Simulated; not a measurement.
# Al2LuGe2, ωPBEh: a self-consistent calculation at fixed positions

Program: an electronic-structure code (development build), plane waves with its own PAW datasets. The cell is strained, with displaced atoms. It was generated, and needn't be a real material.

## Input

Lengths are in Å, energies in eV and positions fractional. Keys for the starting density, mixing and convergence are left out.

```yaml
crystal:
  lattice:
    - [4.350318, -0.058018, 0.040572]
    - [-2.225404, 3.696971, -0.025544]
    - [0.064515, -0.009654, 6.795671]
  atoms:
    - { symbol: Al, position: [0.349248, 0.632708, 0.662534] }
    - { symbol: Al, position: [0.667784, 0.34814, 0.336701] }
    - { symbol: Lu, position: [0.973037, 0.97247, 0.02142] }
    - { symbol: Ge, position: [0.331345, 0.633238, 0.228066] }
    - { symbol: Ge, position: [0.642566, 0.381944, 0.770757] }
kpoints:
  mp_grid: { grid: [3, 3, 2], shift: [0, 0, 0] }
magnetization:
  spin_polarized: false
scf:
  occupations: { method: fermi_dirac, width: 0.0502 }
hamiltonian:
  pseudopotentials: { kind: paw }
  xc: wpbeh
basis:
  ecutwfc: 420
```

## Result

The hybrid ran on the mesh above. Its free energy and density were then corrected to a 5×5×3 mesh, by adding the change that a PBE run showed between the two meshes.

- Free energy: -24391.9061 eV per cell, -4878.3812 eV per atom (its zero depends on the PAW datasets)
- Valence electrons: 59
- k-points at the start of the run: 10
- Spin: not polarised

Electrons near each atom are the smooth valence density's integral over a sphere (radii in Å: Al 1.40, Lu 1.40, Ge 1.40). The spheres may overlap, only waves up to 11 Å⁻¹ are summed, and the values aren't ionic charges.

| Atom | Electrons |
|---|---|
| Al 1 | 2.01 |
| Al 2 | 1.99 |
| Lu 3 | 22.86 |
| Ge 4 | 13.18 |
| Ge 5 | 13.18 |

Long-wave Fourier components of the smooth valence density, as its integral over the cell times exp(-iG·r), in electrons:

| h k l | d, Å | Re | Im |
|---|---|---|---|
| 0 0 1 | 6.795 | 23.8 | -3.03 |
| 1 -1 0 | 3.785 | 14.5 | -0.60 |
| 1 0 0 | 3.697 | 5.69 | 2.30 |
| 0 1 0 | 3.667 | 2.32 | 3.96 |
| 0 0 2 | 3.397 | -3.13 | -5.06 |
| 1 -1 1 | 3.332 | 36.4 | 0.21 |
| 1 -1 -1 | 3.283 | -1.16 | -0.39 |
| 1 0 1 | 3.268 | 1.01 | -1.00 |
| 0 1 -1 | 3.230 | 2.09 | 6.33 |
| 1 0 -1 | 3.228 | 31.5 | 6.59 |
| 0 1 1 | 3.224 | 29.7 | 0.13 |
| 1 -1 2 | 2.551 | 22.8 | -3.14 |
| 1 0 2 | 2.520 | 20.7 | -1.03 |
| 1 -1 -2 | 2.507 | 13.3 | 3.90 |

This state isn't known to be the ground state.
